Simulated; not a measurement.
# Ga2MnCo, LDA: a self-consistent calculation at fixed positions

Program: an electronic-structure code (development build), plane waves with its own PAW datasets. The cell is a known structure type with other elements put in, at an estimated volume, with no exact symmetry. It was generated, and needn't be a real material.

## Input

Lengths are in Å, energies in eV and positions fractional. Keys for the starting density, mixing and convergence are left out.

```yaml
crystal:
  lattice:
    - [0.005146, 2.855121, 2.846195]
    - [2.858943, -0.002274, 2.853614]
    - [2.872676, 2.876274, -0.016007]
  atoms:
    - { symbol: Ga, position: [0.24049, 0.297521, 0.275612] }
    - { symbol: Ga, position: [0.800975, 0.762586, 0.725283] }
    - { symbol: Mn, position: [0.560574, 0.519954, 0.459405], spin: 3.0, spin_axis: [-0.98571, 0.16824, 0.00892] }
    - { symbol: Co, position: [0.981723, 0.121241, 0.910269], spin: 2.0, spin_axis: [-0.89045, 0.26312, -0.37131] }
kpoints:
  mp_grid: { grid: [6, 5, 5], shift: [0.5, 0.5, 0.5] }
magnetization:
  noncollinear: true
  spin_orbit: false
scf:
  occupations: { method: cold, width: 0.0986 }
hamiltonian:
  pseudopotentials: { kind: paw }
  xc: lda
basis:
  ecutwfc: 420
```

## Result

The moments were held by a constraint that the input above leaves out: spin_locking {"lock_directions": true}.

- Free energy: -16317.5567 eV per cell, -4079.3892 eV per atom (its zero depends on the PAW datasets)
- Energy extrapolated to zero smearing: -16317.5564 eV per cell
- Valence electrons: 58
- k-points at the start of the run: 75
- Spin: spinor wavefunctions
- Total spin moment of the cell: about (-1.9, 0.3, 0.0) μB

Electrons near each atom are the smooth valence density's integral over a sphere (radii in Å: Ga 1.40, Mn 1.40, Co 1.39). The spheres may overlap, only waves up to 11 Å⁻¹ are summed, and the values aren't ionic charges. The spin moments are the program's own, under a smooth weight round each atom that overlaps its neighbours', so an atom can show some of a neighbour's spin and they needn't add up to the total.

| Atom | Electrons | Spin moment (x, y, z), μB |
|---|---|---|
| Ga 1 | 12.87 | -0.02, 0.00, 0.00 |
| Ga 2 | 12.79 | -0.02, 0.00, 0.00 |
| Mn 3 | 15.04 | -1.62, 0.28, 0.02 |
| Co 4 | 17.38 | -0.15, 0.04, -0.06 |

Long-wave Fourier components of the smooth valence density, as its integral over the cell times exp(-iG·r), in electrons:

| h k l | d, Å | Re | Im |
|---|---|---|---|
| 0 0 1 | 3.325 | -2.56 | 4.35 |
| 0 1 0 | 3.304 | -3.49 | -7.46 |
| 1 1 1 | 3.300 | 3.93 | 1.19 |
| 1 0 0 | 3.292 | 6.52 | 5.22 |
| 1 0 1 | 2.867 | 2.10 | 8.91 |
| 0 1 1 | 2.863 | 5.40 | 2.18 |
| 1 1 0 | 2.858 | 1.91 | -6.87 |
| 1 1 2 | 2.033 | 29.1 | 0.17 |
| 0 1 -1 | 2.032 | 23.2 | -14.8 |
| 1 0 -1 | 2.026 | 27.8 | -10.4 |
| 1 2 1 | 2.020 | 25.3 | -16.7 |
| 1 -1 0 | 2.019 | 26.7 | 6.28 |
| 2 1 1 | 2.016 | 28.1 | -10.2 |
| 1 0 2 | 1.736 | -2.18 | 6.86 |
